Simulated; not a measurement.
# Nb2Cr4, r2SCAN: a self-consistent calculation at fixed positions

Program: an electronic-structure code (development build), plane waves with its own PAW datasets. The cell matches entry 1524739 of the Crystallography Open Database, at 0.996 times its volume per atom.

## Input

Lengths are in Å, energies in eV and positions fractional. Keys for the starting density, mixing and convergence are left out.

```yaml
crystal:
  lattice:
    - [0.0, 3.481865, 3.481865]
    - [3.481865, 0.0, 3.481865]
    - [3.481865, 3.481865, 0.0]
  atoms:
    - { symbol: Nb, position: [0.0, 0.0, 0.0] }
    - { symbol: Nb, position: [0.25, 0.25, 0.25] }
    - { symbol: Cr, position: [0.625, 0.625, 0.625] }
    - { symbol: Cr, position: [0.125, 0.625, 0.625] }
    - { symbol: Cr, position: [0.625, 0.625, 0.125] }
    - { symbol: Cr, position: [0.625, 0.125, 0.625] }
kpoints:
  mp_grid: { grid: [5, 5, 5], shift: [0.0, 0.0, 0.0] }
magnetization:
  spin_polarized: false
scf:
  occupations: { method: fermi_dirac }
  lower_state_search: "off"
hamiltonian:
  pseudopotentials: { kind: paw }
  xc: r2scan
basis:
  ecutwfc: 500
```

## Result

- Free energy: -22657.2884 eV per cell, -3776.2147 eV per atom (its zero depends on the PAW datasets)
- Energy extrapolated to zero smearing: -22657.1977 eV per cell
- Valence electrons: 82
- k-points at the start of the run: 10
- Spin: not polarised

Electrons near each atom are the smooth valence density's integral over a sphere (radii in Å: Nb 1.40, Cr 1.40). The spheres may overlap, only waves up to 11 Å⁻¹ are summed, and the values aren't ionic charges.

| Atom | Electrons |
|---|---|
| Nb 1 | 11.32 |
| Nb 2 | 11.32 |
| Cr 3 | 13.92 |
| Cr 4 | 13.92 |
| Cr 5 | 13.92 |
| Cr 6 | 13.92 |

Long-wave Fourier components of the smooth valence density, as its integral over the cell times exp(-iG·r), in electrons:

| h k l | d, Å | Re | Im |
|---|---|---|---|
| 0 0 1 | 4.021 | -6.79 | 6.79 |
| 0 1 0 | 4.021 | -6.79 | 6.79 |
| 1 0 0 | 4.021 | -6.79 | 6.79 |
| 1 1 1 | 4.021 | -6.79 | -6.79 |
| 0 1 -1 | 2.462 | 10.4 | 0.00 |
| 1 0 -1 | 2.462 | 10.4 | 0.00 |
| 1 1 2 | 2.462 | 10.4 | 0.00 |
| 1 2 1 | 2.462 | 10.4 | 0.00 |
| 1 -1 0 | 2.462 | 10.4 | 0.00 |
| 2 1 1 | 2.462 | 10.4 | 0.00 |
| 0 1 2 | 2.100 | 13.7 | 13.7 |
| 0 2 1 | 2.100 | 13.7 | 13.7 |
| 1 0 2 | 2.100 | 13.7 | 13.7 |
| 1 1 -1 | 2.100 | 13.7 | -13.7 |

This state isn't known to be the ground state.
